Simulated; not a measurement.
# Sb, a composed functional: a self-consistent calculation at fixed positions

Program: an electronic-structure code (development build), plane waves with its own PAW datasets. The system is an isolated atom, molecule or cluster in a periodic box.

## Input

Lengths are in Å, energies in eV and positions fractional. Keys for the starting density, mixing and convergence are left out.

```yaml
crystal:
  lattice:
    - [11.577057, 0.0, 0.0]
    - [0.0, 10.112936, 0.0]
    - [0.0, 0.0, 8.644503]
  atoms:
    - { symbol: Sb, position: [0.566617, 0.959387, 0.882329] }
kpoints:
  mp_grid: { grid: [1, 1, 1], shift: [0.0, 0.0, 0.0] }
magnetization:
  spin_polarized: false
scf:
  occupations: { method: fermi_dirac }
  lower_state_search: "off"
hamiltonian:
  pseudopotentials: { kind: paw }
  xc: { exchange: { rpbe: 0.26, rpw86: 0.74 }, correlation: pbe }
basis:
  ecutwfc: 420
```

## Result

- Free energy: -6520.6679 eV per cell, -6520.6679 eV per atom (its zero depends on the PAW datasets)
- Energy extrapolated to zero smearing: -6520.4599 eV per cell
- Valence electrons: 15
- k-points at the start of the run: 1
- Spin: not polarised

Electrons near each atom are the smooth valence density's integral over a sphere (radii in Å: Sb 1.40). The spheres may overlap, only waves up to 11 Å⁻¹ are summed, and the values aren't ionic charges.

| Atom | Electrons |
|---|---|
| Sb 1 | 12.79 |

Long-wave Fourier components of the smooth valence density, as its integral over the cell times exp(-iG·r), in electrons:

| h k l | d, Å | Re | Im |
|---|---|---|---|
| 1 0 0 | 11.577 | -13.1 | 5.82 |
| 0 1 0 | 10.113 | 13.6 | 3.56 |
| 0 0 1 | 8.645 | 10.2 | 9.31 |
| 1 1 0 | 7.616 | -13.3 | 2.20 |
| 1 -1 0 | 7.616 | -10.5 | 8.42 |
| 1 0 1 | 6.927 | -12.6 | -4.17 |
| 1 0 -1 | 6.927 | -5.31 | 12.1 |
| 0 1 1 | 6.571 | 7.11 | 10.9 |
| 0 1 -1 | 6.571 | 11.6 | -6.07 |
| 2 0 0 | 5.788 | 8.42 | -9.34 |
| 1 1 1 | 5.715 | -10.5 | -6.82 |
| 1 1 -1 | 5.715 | -7.76 | 9.84 |
| 1 -1 1 | 5.715 | -12.5 | -0.82 |
| 1 -1 -1 | 5.715 | -1.97 | 12.4 |

This state isn't known to be the ground state.
